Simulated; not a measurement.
# PrZn, r2SCANh: a self-consistent calculation at fixed positions

Program: an electronic-structure code (development build), plane waves with its own PAW datasets. The cell is a known structure type with other elements put in, at an estimated volume. It was generated, and needn't be a real material.

## Input

Lengths are in Å, energies in eV and positions fractional. Keys for the starting density, mixing and convergence are left out.

```yaml
crystal:
  lattice:
    - [3.677256, 0.0, 0.0]
    - [0.0, 3.677256, 0.0]
    - [0.0, 0.0, 3.677256]
  atoms:
    - { symbol: Pr, position: [0.0, 0.0, 0.0] }
    - { symbol: Zn, position: [0.5, 0.5, 0.5] }
kpoints:
  mp_grid: { grid: [3, 3, 3], shift: [0, 0, 0] }
magnetization:
  spin_polarized: false
scf:
  occupations: { method: cold, width: 0.0124 }
hamiltonian:
  pseudopotentials: { kind: paw }
  xc: r2scanh
basis:
  ecutwfc: 500
```

## Result

The hybrid ran on the mesh above. Its free energy and density were then corrected to a 5×5×5 mesh, by adding the change that an r2SCAN run showed between the two meshes.

- Free energy: -10271.9086 eV per cell, -5135.9543 eV per atom (its zero depends on the PAW datasets)
- Valence electrons: 25
- k-points at the start of the run: 4
- Spin: not polarised

Electrons near each atom are the smooth valence density's integral over a sphere (radii in Å: Pr 1.40, Zn 1.40). The spheres may overlap, only waves up to 11 Å⁻¹ are summed, and the values aren't ionic charges.

| Atom | Electrons |
|---|---|
| Pr 1 | 10.37 |
| Zn 2 | 11.21 |

Long-wave Fourier components of the smooth valence density, as its integral over the cell times exp(-iG·r), in electrons:

| h k l | d, Å | Re | Im |
|---|---|---|---|
| 0 0 1 | 3.677 | -2.27 | 0.00 |
| 0 1 0 | 3.677 | -2.27 | 0.00 |
| 1 0 0 | 3.677 | -2.27 | 0.00 |
| 0 1 1 | 2.600 | 12.1 | 0.00 |
| 0 1 -1 | 2.600 | 12.1 | 0.00 |
| 1 0 1 | 2.600 | 12.1 | 0.00 |
| 1 0 -1 | 2.600 | 12.1 | 0.00 |
| 1 1 0 | 2.600 | 12.1 | 0.00 |
| 1 -1 0 | 2.600 | 12.1 | 0.00 |
| 1 1 1 | 2.123 | -3.78 | 0.00 |
| 1 1 -1 | 2.123 | -3.78 | 0.00 |
| 1 -1 1 | 2.123 | -3.78 | 0.00 |
| 1 -1 -1 | 2.123 | -3.78 | 0.00 |
| 0 0 2 | 1.839 | 7.69 | 0.00 |

A later search on this cell and these settings reached a lower state, so the state above isn't the ground state.
